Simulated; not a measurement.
# Bi2O2Br2, PBE0: a self-consistent calculation at fixed positions

Program: an electronic-structure code (development build), plane waves with its own PAW datasets. The cell is strained, with displaced atoms. It was generated, and needn't be a real material.

## Input

Lengths are in Å, energies in eV and positions fractional. Keys for the starting density, mixing and convergence are left out.

```yaml
crystal:
  lattice:
    - [3.905696, 0.038309, -0.04271]
    - [0.038309, 3.921528, 0.015953]
    - [-0.088361, 0.033006, 8.199709]
  atoms:
    - { symbol: Bi, position: [0.992061, 0.511971, 0.147088] }
    - { symbol: Bi, position: [0.503935, 0.988551, 0.850145] }
    - { symbol: O, position: [0.997821, 0.980049, 0.99725] }
    - { symbol: O, position: [0.479795, 0.49251, 0.992108] }
    - { symbol: Br, position: [0.015231, 0.505823, 0.647553] }
    - { symbol: Br, position: [0.50043, 0.982337, 0.338371] }
kpoints:
  mp_grid: { grid: [3, 3, 2], shift: [0, 0, 0] }
magnetization:
  spin_polarized: false
scf:
  occupations: { method: fermi_dirac }
hamiltonian:
  pseudopotentials: { kind: paw }
  xc: pbe0
basis:
  ecutwfc: 420
```

## Result

The hybrid ran on the mesh above. Its free energy and density were then corrected to a 5×5×3 mesh, by adding the change that a PBE run showed between the two meshes.

- Free energy: -31500.1950 eV per cell, -5250.0325 eV per atom (its zero depends on the PAW datasets)
- Valence electrons: 56
- k-points at the start of the run: 10
- Spin: not polarised

Electrons near each atom are the smooth valence density's integral over a sphere (radii in Å: Bi 1.40, O 0.95, Br 1.40). The spheres may overlap, only waves up to 11 Å⁻¹ are summed, and the values aren't ionic charges.

| Atom | Electrons |
|---|---|
| Bi 1 | 12.58 |
| Bi 2 | 12.60 |
| O 3 | 5.72 |
| O 4 | 5.71 |
| Br 5 | 6.09 |
| Br 6 | 6.10 |

Long-wave Fourier components of the smooth valence density, as its integral over the cell times exp(-iG·r), in electrons:

| h k l | d, Å | Re | Im |
|---|---|---|---|
| 0 0 1 | 8.198 | 20.4 | 0.23 |
| 0 0 2 | 4.099 | 1.22 | 0.28 |
| 0 1 0 | 3.921 | -0.07 | 2.45 |
| 1 0 0 | 3.904 | 0.02 | -0.25 |
| 1 0 -1 | 3.555 | -0.63 | 8.63 |
| 0 1 1 | 3.549 | 0.38 | 9.10 |
| 0 1 -1 | 3.526 | -0.10 | -7.34 |
| 1 0 1 | 3.496 | 0.41 | -8.47 |
| 1 0 -2 | 2.858 | 0.74 | 18.7 |
| 0 1 2 | 2.845 | -0.84 | 18.5 |
| 0 1 -2 | 2.821 | -0.51 | -18.5 |
| 1 0 2 | 2.797 | 0.72 | -19.3 |
| 1 1 0 | 2.794 | -10.8 | 1.24 |
| 1 -1 0 | 2.740 | -10.3 | 0.08 |

This state isn't known to be the ground state.
